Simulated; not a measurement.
# Bi2Ag2K4, r2SCAN: a self-consistent calculation at fixed positions

Program: an electronic-structure code (development build), plane waves with its own PAW datasets. The cell is strained, with displaced atoms. It was generated, and needn't be a real material.

## Input

Lengths are in Å, energies in eV and positions fractional. Keys for the starting density, mixing and convergence are left out.

```yaml
crystal:
  lattice:
    - [5.136486, 4.088831, -0.007993]
    - [5.093938, -4.035214, -0.005675]
    - [0.008193, 0.001751, -6.081756]
  atoms:
    - { symbol: Bi, position: [0.223596, 0.770588, 0.755359] }
    - { symbol: Bi, position: [0.765659, 0.230922, 0.249177] }
    - { symbol: Ag, position: [0.497534, 0.497024, 0.010561] }
    - { symbol: Ag, position: [0.505247, 0.506724, 0.498153] }
    - { symbol: K, position: [0.678588, 0.970241, 0.727109] }
    - { symbol: K, position: [0.312257, 0.024114, 0.23918] }
    - { symbol: K, position: [0.981481, 0.668953, 0.258309] }
    - { symbol: K, position: [0.029527, 0.319778, 0.765634] }
kpoints:
  mp_grid: { grid: [3, 3, 3], shift: [0.5, 0.0, 0.5] }
magnetization:
  spin_polarized: false
scf:
  occupations: { method: gaussian, width: 0.1449 }
  lower_state_search: "off"
hamiltonian:
  pseudopotentials: { kind: paw }
  xc: r2scan
basis:
  ecutwfc: 500
```

## Result

- Free energy: -46202.8945 eV per cell, -5775.3618 eV per atom (its zero depends on the PAW datasets)
- Energy extrapolated to zero smearing: -46202.8945 eV per cell
- Valence electrons: 104
- k-points at the start of the run: 14
- Spin: not polarised

Electrons near each atom are the smooth valence density's integral over a sphere (radii in Å: Bi 1.40, Ag 1.40, K 1.40). The spheres may overlap, only waves up to 11 Å⁻¹ are summed, and the values aren't ionic charges.

| Atom | Electrons |
|---|---|
| Bi 1 | 13.06 |
| Bi 2 | 13.09 |
| Ag 3 | 18.14 |
| Ag 4 | 18.13 |
| K 5 | 7.85 |
| K 6 | 7.86 |
| K 7 | 7.86 |
| K 8 | 7.86 |

Long-wave Fourier components of the smooth valence density, as the integral over the cell of the density times exp(-iG·r), in electrons:

| h k l | d, Å | Re | Im |
|---|---|---|---|
| 1 0 0 | 6.394 | -22.2 | -0.29 |
| 0 1 0 | 6.330 | -23.2 | 0.42 |
| 0 0 1 | 6.082 | 0.24 | -1.41 |
| 1 1 0 | 5.115 | 40.6 | -0.35 |
| 1 0 1 | 4.412 | 12.6 | -0.94 |
| 1 0 -1 | 4.402 | -11.3 | -4.02 |
| 0 1 1 | 4.388 | -13.0 | -0.11 |
| 0 1 -1 | 4.383 | 11.9 | -3.40 |
| 1 -1 0 | 4.062 | 2.64 | -0.45 |
| 1 1 1 | 3.920 | 0.19 | -1.77 |
| 1 1 -1 | 3.909 | 0.87 | 1.40 |
| 1 -1 1 | 3.379 | -16.8 | -0.85 |
| 1 -1 -1 | 3.377 | 16.2 | -0.34 |
| 2 0 0 | 3.197 | 13.2 | -2.67 |

This state isn't known to be the ground state.
